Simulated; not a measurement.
# Li4S2O8, a composed functional: a self-consistent calculation at fixed positions

Program: an electronic-structure code (development build), plane waves with its own PAW datasets. The cell is strained, with displaced atoms. It was generated, and needn't be a real material.

## Input

Lengths are in Å, energies in eV and positions fractional. Keys for the starting density, mixing and convergence are left out.

```yaml
crystal:
  lattice:
    - [2.611004, 3.968765, 0.028622]
    - [2.676755, -4.013071, -0.054981]
    - [0.029732, -0.063545, -5.898654]
  atoms:
    - { symbol: Li, position: [0.46593, 0.455149, 0.003268] }
    - { symbol: Li, position: [0.4911, 0.484922, 0.507798] }
    - { symbol: Li, position: [0.181884, 0.779315, 0.752963] }
    - { symbol: Li, position: [0.812052, 0.192059, 0.267903] }
    - { symbol: S, position: [0.87545, 0.157211, 0.766356] }
    - { symbol: S, position: [0.120677, 0.854367, 0.225726] }
    - { symbol: O, position: [0.242946, 0.767723, 0.445897] }
    - { symbol: O, position: [0.740113, 0.223421, 0.941734] }
    - { symbol: O, position: [0.814196, 0.262866, 0.561025] }
    - { symbol: O, position: [0.214917, 0.74441, 0.057472] }
    - { symbol: O, position: [0.743066, 0.80162, 0.736588] }
    - { symbol: O, position: [0.266763, 0.196196, 0.260766] }
    - { symbol: O, position: [0.813623, 0.736772, 0.241622] }
    - { symbol: O, position: [0.173967, 0.238119, 0.758582] }
kpoints:
  mp_grid: { grid: [4, 4, 3], shift: [0.5, 0.5, 0.5] }
magnetization:
  spin_polarized: false
scf:
  occupations: { method: fermi_dirac, width: 0.015 }
  lower_state_search: "off"
hamiltonian:
  pseudopotentials: { kind: paw }
  xc: { exchange: r2scan, correlation: pbesol }
basis:
  ecutwfc: 500
```

## Result

- Free energy: -7200.8141 eV per cell, -514.3439 eV per atom (its zero depends on the PAW datasets)
- Energy extrapolated to zero smearing: -7200.8141 eV per cell
- Valence electrons: 72
- k-points at the start of the run: 24
- Spin: not polarised

Electrons near each atom are the smooth valence density's integral over a sphere (radii in Å: Li 1.40, S 1.32, O 0.95). The spheres may overlap, only waves up to 11 Å⁻¹ are summed, and the values aren't ionic charges.

| Atom | Electrons |
|---|---|
| Li 1 | 3.35 |
| Li 2 | 3.17 |
| Li 3 | 3.72 |
| Li 4 | 3.59 |
| S 5 | 12.08 |
| S 6 | 11.49 |
| O 7 | 6.00 |
| O 8 | 6.26 |
| O 9 | 6.24 |
| O 10 | 6.33 |
| O 11 | 5.91 |
| O 12 | 5.97 |
| O 13 | 6.23 |
| O 14 | 6.31 |

Long-wave Fourier components of the smooth valence density, as the integral over the cell of the density times exp(-iG·r), in electrons:

| h k l | d, Å | Re | Im |
|---|---|---|---|
| 0 0 1 | 5.897 | 0.44 | 0.41 |
| 0 1 0 | 4.441 | 5.40 | -0.66 |
| 1 0 0 | 4.374 | 9.43 | -0.59 |
| 1 -1 0 | 3.990 | -1.42 | -0.32 |
| 0 1 1 | 3.582 | 8.89 | 0.06 |
| 1 0 -1 | 3.519 | 7.53 | -0.99 |
| 0 1 -1 | 3.514 | -7.56 | -0.33 |
| 1 0 1 | 3.507 | -8.60 | 0.65 |
| 1 -1 -1 | 3.337 | 11.7 | -1.29 |
| 1 -1 1 | 3.273 | -11.9 | -1.66 |
| 0 0 2 | 2.949 | -8.27 | -0.39 |
| 1 1 0 | 2.643 | 10.4 | 0.47 |
| 0 1 2 | 2.479 | -5.04 | 0.98 |
| 1 0 -2 | 2.449 | -8.66 | 0.43 |

This state isn't known to be the ground state.
